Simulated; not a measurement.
# HSnGaCa, r2SCAN: a self-consistent calculation at fixed positions

Program: an electronic-structure code (development build), plane waves with its own PAW datasets. The cell is a known structure type with other elements put in, at an estimated volume, with no exact symmetry. It was generated, and needn't be a real material.

## Input

Lengths are in Å, energies in eV and positions fractional. Keys for the starting density, mixing and convergence are left out.

```yaml
crystal:
  lattice:
    - [2.17424759, 3.83304036, 0.07295332]
    - [-2.19728617, 3.84634142, 0.00711297]
    - [0.07458849, 0.05236902, 5.08371872]
  atoms:
    - { symbol: H, position: [0.68949, 0.662135, 0.93012] }
    - { symbol: Sn, position: [0.314336, 0.37062, 0.451413] }
    - { symbol: Ga, position: [0.660977, 0.675139, 0.615119] }
    - { symbol: Ca, position: [0.052002, 0.967832, 0.023007] }
kpoints:
  mp_grid: { grid: [5, 5, 4], shift: [0.5, 0.5, 0.0] }
magnetization:
  spin_polarized: false
scf:
  occupations: { method: fermi_dirac }
  lower_state_search: "off"
hamiltonian:
  pseudopotentials: { kind: paw }
  xc: r2scan
basis:
  ecutwfc: 500
```

## Result

- Free energy: -11668.1939 eV per cell, -2917.0485 eV per atom (its zero depends on the PAW datasets)
- Energy extrapolated to zero smearing: -11668.1935 eV per cell
- Valence electrons: 38
- k-points at the start of the run: 51
- Spin: not polarised

Electrons near each atom are the smooth valence density's integral over a sphere (radii in Å: H 0.66, Sn 1.40, Ga 1.40, Ca 1.40). The spheres may overlap, only waves up to 11 Å⁻¹ are summed, and the values aren't ionic charges.

| Atom | Electrons |
|---|---|
| H 1 | 0.69 |
| Sn 2 | 12.40 |
| Ga 3 | 12.27 |
| Ca 4 | 8.32 |

Long-wave Fourier components of the smooth valence density, as its integral over the cell times exp(-iG·r), in electrons:

| h k l | d, Å | Re | Im |
|---|---|---|---|
| 0 0 1 | 5.081 | -10.8 | 3.27 |
| 1 1 0 | 3.839 | -3.16 | -1.17 |
| 0 1 0 | 3.809 | -5.39 | 3.98 |
| 1 0 0 | 3.787 | -3.42 | -1.77 |
| 1 1 1 | 3.094 | 19.7 | -5.74 |
| 1 0 1 | 3.091 | 3.81 | -2.88 |
| 0 1 -1 | 3.071 | 21.1 | 3.25 |
| 1 1 -1 | 3.033 | 4.10 | 0.57 |
| 0 1 1 | 3.025 | 6.24 | -0.69 |
| 1 0 -1 | 2.985 | 19.4 | 3.25 |
| 0 0 2 | 2.541 | 11.7 | -5.13 |
| 1 2 0 | 2.215 | 17.7 | -2.28 |
| 2 1 0 | 2.202 | 17.5 | -1.76 |
| 1 -1 0 | 2.185 | 16.8 | 0.54 |

This state isn't known to be the ground state.
